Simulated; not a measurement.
# PbSe, r2SCAN: a self-consistent calculation at fixed positions

Program: an electronic-structure code (development build), plane waves with its own PAW datasets. The cell is a known structure type with other elements put in, at an estimated volume. It was generated, and needn't be a real material.

## Input

Lengths are in Å, energies in eV and positions fractional. Keys for the starting density, mixing and convergence are left out.

```yaml
crystal:
  lattice:
    - [0.0, 3.016716, 3.016716]
    - [3.016716, 0.0, 3.016716]
    - [3.016716, 3.016716, 0.0]
  atoms:
    - { symbol: Pb, position: [0.0, 0.0, 0.0] }
    - { symbol: Se, position: [0.5, 0.5, 0.5] }
kpoints:
  mp_grid: { grid: [5, 5, 5], shift: [0.0, 0.0, 0.0] }
magnetization:
  spin_polarized: false
scf:
  occupations: { method: cold, width: 0.0469 }
  lower_state_search: "off"
hamiltonian:
  pseudopotentials: { kind: paw }
  xc: r2scan
basis:
  ecutwfc: 500
```

## Result

- Free energy: -17400.2925 eV per cell, -8700.1462 eV per atom (its zero depends on the PAW datasets)
- Energy extrapolated to zero smearing: -17400.2925 eV per cell
- Valence electrons: 30
- k-points at the start of the run: 10
- Spin: not polarised

Electrons near each atom are the smooth valence density's integral over a sphere (radii in Å: Pb 1.40, Se 1.40). The spheres may overlap, only waves up to 11 Å⁻¹ are summed, and the values aren't ionic charges.

| Atom | Electrons |
|---|---|
| Pb 1 | 11.88 |
| Se 2 | 15.06 |

Long-wave Fourier components of the smooth valence density, as its integral over the cell times exp(-iG·r), in electrons:

| h k l | d, Å | Re | Im |
|---|---|---|---|
| 1 1 1 | 3.483 | -3.40 | 0.00 |
| 0 0 1 | 3.483 | -3.40 | 0.00 |
| 0 1 0 | 3.483 | -3.40 | 0.00 |
| 1 0 0 | 3.483 | -3.40 | 0.00 |
| 0 1 1 | 3.017 | 18.5 | 0.00 |
| 1 0 1 | 3.017 | 18.5 | 0.00 |
| 1 1 0 | 3.017 | 18.5 | 0.00 |
| 1 1 2 | 2.133 | 13.0 | 0.00 |
| 1 -1 0 | 2.133 | 13.0 | 0.00 |
| 0 1 -1 | 2.133 | 13.0 | 0.00 |
| 1 0 -1 | 2.133 | 13.0 | 0.00 |
| 1 2 1 | 2.133 | 13.0 | 0.00 |
| 2 1 1 | 2.133 | 13.0 | 0.00 |
| 1 -1 1 | 1.819 | -3.39 | 0.00 |

This state isn't known to be the ground state.
